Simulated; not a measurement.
# Lu4In4Rh4, a composed functional: a self-consistent calculation at fixed positions

Program: an electronic-structure code (development build), plane waves with its own PAW datasets. The cell is disordered. It was generated, and needn't be a real material.

## Input

Lengths are in Å, energies in eV and positions fractional. Keys for the starting density, mixing and convergence are left out.

```yaml
crystal:
  lattice:
    - [6.370369, 1.202103, 0.044062]
    - [-0.438401, 7.818606, -0.290484]
    - [-0.530065, -0.217384, 5.13607]
  atoms:
    - { symbol: Lu, position: [0.859251, 0.944931, 0.806613] }
    - { symbol: Lu, position: [0.706512, 0.259421, 0.470294] }
    - { symbol: Lu, position: [0.351108, 0.506747, 0.742762] }
    - { symbol: Lu, position: [0.167826, 0.004328, 0.306606] }
    - { symbol: In, position: [0.296165, 0.362014, 0.221744] }
    - { symbol: In, position: [0.468414, 0.155758, 0.862799] }
    - { symbol: In, position: [0.303525, 0.8711, 0.808122] }
    - { symbol: In, position: [0.038149, 0.660059, 0.113022] }
    - { symbol: Rh, position: [0.766936, 0.601971, 0.669356] }
    - { symbol: Rh, position: [0.93312, 0.282386, 0.02372] }
    - { symbol: Rh, position: [0.593411, 0.888146, 0.198748] }
    - { symbol: Rh, position: [0.676555, 0.552536, 0.15712] }
kpoints:
  mp_grid: { grid: [3, 3, 4], shift: [0.5, 0.5, 0.5] }
magnetization:
  spin_polarized: false
scf:
  occupations: { method: fermi_dirac }
  lower_state_search: "off"
hamiltonian:
  pseudopotentials: { kind: paw }
  xc: { exchange: r2scan, correlation: pbesol }
basis:
  ecutwfc: 500
```

## Result

- Free energy: -107197.3355 eV per cell, -8933.1113 eV per atom (its zero depends on the PAW datasets)
- Energy extrapolated to zero smearing: -107197.1903 eV per cell
- Valence electrons: 220
- k-points at the start of the run: 18
- Spin: not polarised

Electrons near each atom are the smooth valence density's integral over a sphere (radii in Å: Lu 1.40, In 1.40, Rh 1.40). The spheres may overlap, only waves up to 11 Å⁻¹ are summed, and the values aren't ionic charges.

| Atom | Electrons |
|---|---|
| Lu 1 | 23.03 |
| Lu 2 | 22.97 |
| Lu 3 | 23.01 |
| Lu 4 | 22.96 |
| In 5 | 11.89 |
| In 6 | 11.83 |
| In 7 | 11.83 |
| In 8 | 11.68 |
| Rh 9 | 16.20 |
| Rh 10 | 16.26 |
| Rh 11 | 16.22 |
| Rh 12 | 16.32 |

Long-wave Fourier components of the smooth valence density, as its integral over the cell times exp(-iG·r), in electrons:

| h k l | d, Å | Re | Im |
|---|---|---|---|
| 0 1 0 | 7.756 | 2.56 | -5.98 |
| 1 0 0 | 6.400 | -5.12 | 18.6 |
| 1 1 0 | 5.265 | 20.9 | -1.25 |
| 0 0 1 | 5.132 | 18.2 | 2.77 |
| 1 -1 0 | 4.662 | 14.5 | -10.2 |
| 0 1 -1 | 4.404 | 12.7 | 22.3 |
| 1 0 -1 | 4.199 | 16.6 | 0.14 |
| 0 1 1 | 4.165 | -9.53 | 3.38 |
| 1 1 -1 | 3.913 | 15.3 | -13.1 |
| 0 2 0 | 3.878 | 29.3 | 11.1 |
| 1 0 1 | 3.833 | 4.89 | -12.9 |
| 1 2 0 | 3.514 | 5.71 | -27.1 |
| 1 -1 -1 | 3.506 | 21.7 | 9.07 |
| 1 1 1 | 3.476 | -56.9 | 15.3 |

This state isn't known to be the ground state.
